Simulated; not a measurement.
# CeB6, PBE: a self-consistent calculation at fixed positions

Program: an electronic-structure code (development build), plane waves with its own PAW datasets. The cell is a slab in vacuum. It was generated, and needn't be a real material.

## Input

Lengths are in Å, energies in eV and positions fractional. Keys for the starting density, mixing and convergence are left out.

```yaml
crystal:
  lattice:
    - [4.232172, 0.0, 0.0]
    - [-0.023598, 4.206036, 0.0]
    - [0.0, 0.0, 13.660761]
  atoms:
    - { symbol: Ce, position: [0.511325, 0.524076, 0.102396] }
    - { symbol: B, position: [0.042246, 0.014306, 0.044566] }
    - { symbol: B, position: [0.030932, 0.00554, 0.165553] }
    - { symbol: B, position: [0.334354, 0.018322, 0.258587] }
    - { symbol: B, position: [0.729382, 0.02086, 0.258514] }
    - { symbol: B, position: [0.016851, 0.291802, 0.263477] }
    - { symbol: B, position: [0.008983, 0.680313, 0.270665] }
kpoints:
  mp_grid: { grid: [4, 4, 1], shift: [0.0, 0.5, 0.0] }
magnetization:
  spin_polarized: false
scf:
  occupations: { method: fermi_dirac }
  lower_state_search: "off"
hamiltonian:
  pseudopotentials: { kind: paw }
  xc: pbe
basis:
  ecutwfc: 420
```

## Result

- Free energy: -7506.7143 eV per cell, -1072.3878 eV per atom (its zero depends on the PAW datasets)
- Energy extrapolated to zero smearing: -7506.5758 eV per cell
- Valence electrons: 30
- k-points at the start of the run: 8
- Spin: not polarised

Electrons near each atom are the smooth valence density's integral over a sphere (radii in Å: Ce 1.40, B 1.15). The spheres may overlap, only waves up to 11 Å⁻¹ are summed, and the values aren't ionic charges.

| Atom | Electrons |
|---|---|
| Ce 1 | 9.16 |
| B 2 | 2.54 |
| B 3 | 3.31 |
| B 4 | 3.06 |
| B 5 | 3.24 |
| B 6 | 3.32 |
| B 7 | 2.88 |

Long-wave Fourier components of the smooth valence density, as the integral over the cell of the density times exp(-iG·r), in electrons:

| h k l | d, Å | Re | Im |
|---|---|---|---|
| 0 0 1 | 13.661 | 12.3 | -21.6 |
| 0 0 2 | 6.830 | -6.56 | -11.2 |
| 0 0 3 | 4.554 | -1.47 | -0.41 |
| 1 0 0 | 4.232 | -0.22 | -0.53 |
| 0 1 0 | 4.206 | -0.10 | 0.12 |
| 1 0 1 | 4.043 | -2.94 | -1.06 |
| 1 0 -1 | 4.043 | -2.54 | 0.31 |
| 0 1 1 | 4.020 | -2.48 | -0.17 |
| 0 1 -1 | 4.020 | -2.17 | 1.32 |
| 1 0 2 | 3.598 | -3.32 | 3.69 |
| 1 0 -2 | 3.598 | -3.04 | -4.00 |
| 0 1 2 | 3.582 | -2.46 | 3.98 |
| 0 1 -2 | 3.582 | -3.85 | -2.47 |
| 0 0 4 | 3.415 | 1.26 | -5.02 |

This state isn't known to be the ground state. Spin polarisation was switched off, and a magnetic state may lie much lower.
